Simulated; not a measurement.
# SrSn2Ag2, PBE: a self-consistent calculation at fixed positions

Program: an electronic-structure code (development build), plane waves with its own PAW datasets. The cell is a slab in vacuum. It was generated, and needn't be a real material.

## Input

Lengths are in Å, energies in eV and positions fractional. Keys for the starting density, mixing and convergence are left out.

```yaml
crystal:
  lattice:
    - [4.788839, 0.0, 0.0]
    - [2.296855, 9.278831, 0.0]
    - [0.0, 0.0, 11.584772]
  atoms:
    - { symbol: Sr, position: [0.844312, 0.211484, 0.10296] }
    - { symbol: Sn, position: [0.251174, 0.486886, 0.17243] }
    - { symbol: Sn, position: [0.537178, 0.919776, 0.098229] }
    - { symbol: Ag, position: [0.137252, 0.813834, 0.217508] }
    - { symbol: Ag, position: [0.723802, 0.618383, 0.046722] }
kpoints:
  mp_grid: { grid: [4, 2, 1], shift: [0.5, 0.5, 0.0] }
magnetization:
  spin_polarized: false
scf:
  occupations: { method: methfessel_paxton, width: 0.1652 }
  lower_state_search: "off"
hamiltonian:
  pseudopotentials: { kind: paw }
  xc: pbe
basis:
  ecutwfc: 420
```

## Result

- Free energy: -30771.0040 eV per cell, -6154.2008 eV per atom (its zero depends on the PAW datasets)
- Energy extrapolated to zero smearing: -30770.9990 eV per cell
- Valence electrons: 76
- k-points at the start of the run: 4
- Spin: not polarised

Electrons near each atom are the smooth valence density's integral over a sphere (radii in Å: Sr 1.40, Sn 1.40, Ag 1.40). The spheres may overlap, only waves up to 11 Å⁻¹ are summed, and the values aren't ionic charges.

| Atom | Electrons |
|---|---|
| Sr 1 | 7.92 |
| Sn 2 | 12.06 |
| Sn 3 | 12.12 |
| Ag 4 | 17.91 |
| Ag 5 | 17.90 |

Long-wave Fourier components of the smooth valence density, as its integral over the cell times exp(-iG·r), in electrons:

| h k l | d, Å | Re | Im |
|---|---|---|---|
| 0 0 1 | 11.585 | 45.9 | -48.6 |
| 0 1 0 | 9.279 | -5.76 | 25.8 |
| 0 1 1 | 7.242 | 10.7 | 13.3 |
| 0 1 -1 | 7.242 | -23.4 | 12.3 |
| 0 0 2 | 5.792 | -2.07 | -44.4 |
| 0 1 2 | 4.914 | 3.77 | -1.68 |
| 0 1 -2 | 4.914 | -15.4 | -6.50 |
| 1 0 0 | 4.649 | 0.67 | 0.72 |
| 0 2 0 | 4.639 | 1.07 | 3.53 |
| 1 1 0 | 4.625 | 1.29 | -2.78 |
| 1 0 1 | 4.314 | -17.5 | 8.18 |
| 1 0 -1 | 4.314 | 5.78 | 18.6 |
| 0 2 1 | 4.307 | 15.2 | -5.58 |
| 0 2 -1 | 4.307 | -7.21 | -7.80 |

This state isn't known to be the ground state.
